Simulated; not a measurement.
# Fe2O4, BLYP +U with spin-orbit coupling: a self-consistent calculation at fixed positions

Program: an electronic-structure code (development build), plane waves with its own PAW datasets. The cell is a known structure type with other elements put in, at an estimated volume. It was generated, and needn't be a real material.

## Input

Lengths are in Å, energies in eV and positions fractional. Keys for the starting density, mixing and convergence are left out.

```yaml
crystal:
  lattice:
    - [4.604376, 0.0, 0.0]
    - [0.0, 4.604376, 0.0]
    - [0.0, 0.0, 2.672595]
  atoms:
    - { symbol: Fe, position: [0.0, 0.0, 0.0], spin: 4, spin_axis: [-0.93505, -0.19512, 0.296] }
    - { symbol: Fe, position: [0.5, 0.5, 0.5], spin: 4, spin_axis: [-0.93505, -0.19512, 0.296] }
    - { symbol: O, position: [0.3018, 0.3018, 0.0] }
    - { symbol: O, position: [0.1982, 0.8018, 0.5] }
    - { symbol: O, position: [0.6982, 0.6982, 0.0] }
    - { symbol: O, position: [0.8018, 0.1982, 0.5] }
kpoints:
  mp_grid: { grid: [4, 4, 7], shift: [0.0, 0.0, 0.0] }
magnetization:
  noncollinear: true
  spin_orbit: true
scf:
  occupations: { method: fermi_dirac }
hamiltonian:
  pseudopotentials: { kind: paw_fr }
  xc: blyp
  hubbard:
    projectors: all-electron-ortho-atomic
    sites: [{ species: Fe, l: d, u: 3.56, j: 0.48 }]
basis:
  ecutwfc: 420
```

## Result

- Free energy: -11247.1368 eV per cell, -1874.5228 eV per atom (its zero depends on the PAW datasets)
- Energy extrapolated to zero smearing: -11247.1304 eV per cell
- Valence electrons: 56
- k-points at the start of the run: 58
- Spin: spinor wavefunctions
- Total spin moment of the cell: about (0.0, 0.0, 0.0) μB

Electrons near each atom are the smooth valence density's integral over a sphere (radii in Å: Fe 1.40, O 0.95). The spheres may overlap, only waves up to 11 Å⁻¹ are summed, and the values aren't ionic charges. The spin moments are the program's own, under a smooth weight round each atom that overlaps its neighbours', so an atom can show some of a neighbour's spin and they needn't add up to the total.

| Atom | Electrons | Spin moment (x, y, z), μB |
|---|---|---|
| Fe 1 | 17.00 | 0.88, -1.53, -0.04 |
| Fe 2 | 17.00 | -0.87, 1.53, 0.04 |
| O 3 | 5.70 | -0.09, 0.16, 0.01 |
| O 4 | 5.70 | 0.09, -0.16, 0.00 |
| O 5 | 5.70 | -0.09, 0.16, 0.01 |
| O 6 | 5.70 | 0.09, -0.16, 0.00 |

Eigenvalues of the Hubbard occupation matrices (spin and orbital together):

- Fe 1 3d: 0.19 0.24 0.35 0.43 0.45 0.56 0.93 0.98 0.99 0.99
- Fe 2 3d: 0.19 0.24 0.35 0.43 0.45 0.56 0.93 0.98 0.99 0.99

Long-wave Fourier components of the smooth valence density, as its integral over the cell times exp(-iG·r), in electrons:

| h k l | d, Å | Re | Im |
|---|---|---|---|
| 1 1 0 | 3.256 | 25.2 | 0.00 |
| 1 -1 0 | 3.256 | 25.2 | 0.00 |
| 0 1 1 | 2.311 | 14.2 | 0.00 |
| 0 1 -1 | 2.311 | 14.2 | 0.00 |
| 1 0 1 | 2.311 | 14.2 | 0.00 |
| 1 0 -1 | 2.311 | 14.2 | 0.00 |
| 0 2 0 | 2.302 | 7.65 | 0.00 |
| 2 0 0 | 2.302 | 7.65 | 0.00 |
| 1 1 1 | 2.066 | -11.3 | 0.00 |
| 1 1 -1 | 2.066 | -11.3 | 0.00 |
| 1 -1 1 | 2.066 | 11.3 | 0.00 |
| 1 -1 -1 | 2.066 | 11.3 | 0.00 |
| 1 2 0 | 2.059 | 7.37 | 0.00 |
| 1 -2 0 | 2.059 | -7.37 | 0.00 |

This state isn't known to be the ground state.
